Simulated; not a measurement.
# Si4Er4Ir4, r2SCAN: a self-consistent calculation at fixed positions

Program: an electronic-structure code (development build), plane waves with its own PAW datasets. The cell is a known structure type with other elements put in, then strained and with its atoms displaced. It was generated, and needn't be a real material.

## Input

Lengths are in Å, energies in eV and positions fractional. Keys for the starting density, mixing and convergence are left out.

```yaml
crystal:
  lattice:
    - [6.713372, 0.005981, -0.006832]
    - [0.003713, 4.169571, 0.00308]
    - [-0.007606, 0.005525, 7.476637]
  atoms:
    - { symbol: Si, position: [0.217874, 0.238389, 0.118105] }
    - { symbol: Si, position: [0.291398, 0.741819, 0.607234] }
    - { symbol: Si, position: [0.69711, 0.255746, 0.394648] }
    - { symbol: Si, position: [0.78739, 0.765746, 0.8819] }
    - { symbol: Er, position: [0.989062, 0.251371, 0.682074] }
    - { symbol: Er, position: [0.500173, 0.765167, 0.187207] }
    - { symbol: Er, position: [0.491729, 0.240654, 0.809391] }
    - { symbol: Er, position: [0.999815, 0.749491, 0.319088] }
    - { symbol: Ir, position: [0.341783, 0.273682, 0.446328] }
    - { symbol: Ir, position: [0.177535, 0.755805, 0.93587] }
    - { symbol: Ir, position: [0.831971, 0.247693, 0.063142] }
    - { symbol: Ir, position: [0.656221, 0.747614, 0.568308] }
kpoints:
  mp_grid: { grid: [3, 4, 3], shift: [0.0, 0.0, 0.0] }
magnetization:
  spin_polarized: false
scf:
  occupations: { method: fermi_dirac }
  lower_state_search: standard
hamiltonian:
  pseudopotentials: { kind: paw }
  xc: r2scan
basis:
  ecutwfc: 500
```

## Result

- Free energy: -98749.6781 eV per cell, -8229.1398 eV per atom (its zero depends on the PAW datasets)
- Energy extrapolated to zero smearing: -98748.9324 eV per cell
- Valence electrons: 172
- k-points at the start of the run: 19
- Spin: not polarised

Electrons near each atom are the smooth valence density's integral over a sphere (radii in Å: Si 1.40, Er 1.40, Ir 1.40). The spheres may overlap, only waves up to 11 Å⁻¹ are summed, and the values aren't ionic charges.

| Atom | Electrons |
|---|---|
| Si 1 | 3.64 |
| Si 2 | 3.87 |
| Si 3 | 3.79 |
| Si 4 | 3.66 |
| Er 5 | 20.11 |
| Er 6 | 20.14 |
| Er 7 | 20.15 |
| Er 8 | 20.09 |
| Ir 9 | 16.27 |
| Ir 10 | 16.11 |
| Ir 11 | 16.08 |
| Ir 12 | 16.24 |

Long-wave Fourier components of the smooth valence density, as its integral over the cell times exp(-iG·r), in electrons:

| h k l | d, Å | Re | Im |
|---|---|---|---|
| 0 0 1 | 7.477 | -2.20 | 1.67 |
| 1 0 0 | 6.713 | -3.08 | -0.24 |
| 1 0 -1 | 5.000 | -1.46 | 0.20 |
| 1 0 1 | 4.990 | -0.79 | -1.62 |
| 0 1 0 | 4.170 | 1.20 | 0.06 |
| 0 0 2 | 3.738 | -10.2 | -1.85 |
| 0 1 1 | 3.644 | 41.0 | 0.45 |
| 0 1 -1 | 3.639 | -33.5 | 0.45 |
| 1 1 0 | 3.545 | 0.21 | 0.51 |
| 1 -1 0 | 3.539 | -2.71 | 1.66 |
| 2 0 0 | 3.357 | 35.6 | 4.35 |
| 1 0 -2 | 3.269 | -22.0 | -2.56 |
| 1 0 2 | 3.263 | 22.8 | -0.33 |
| 1 1 1 | 3.203 | 28.4 | -2.46 |

This state isn't known to be the ground state.
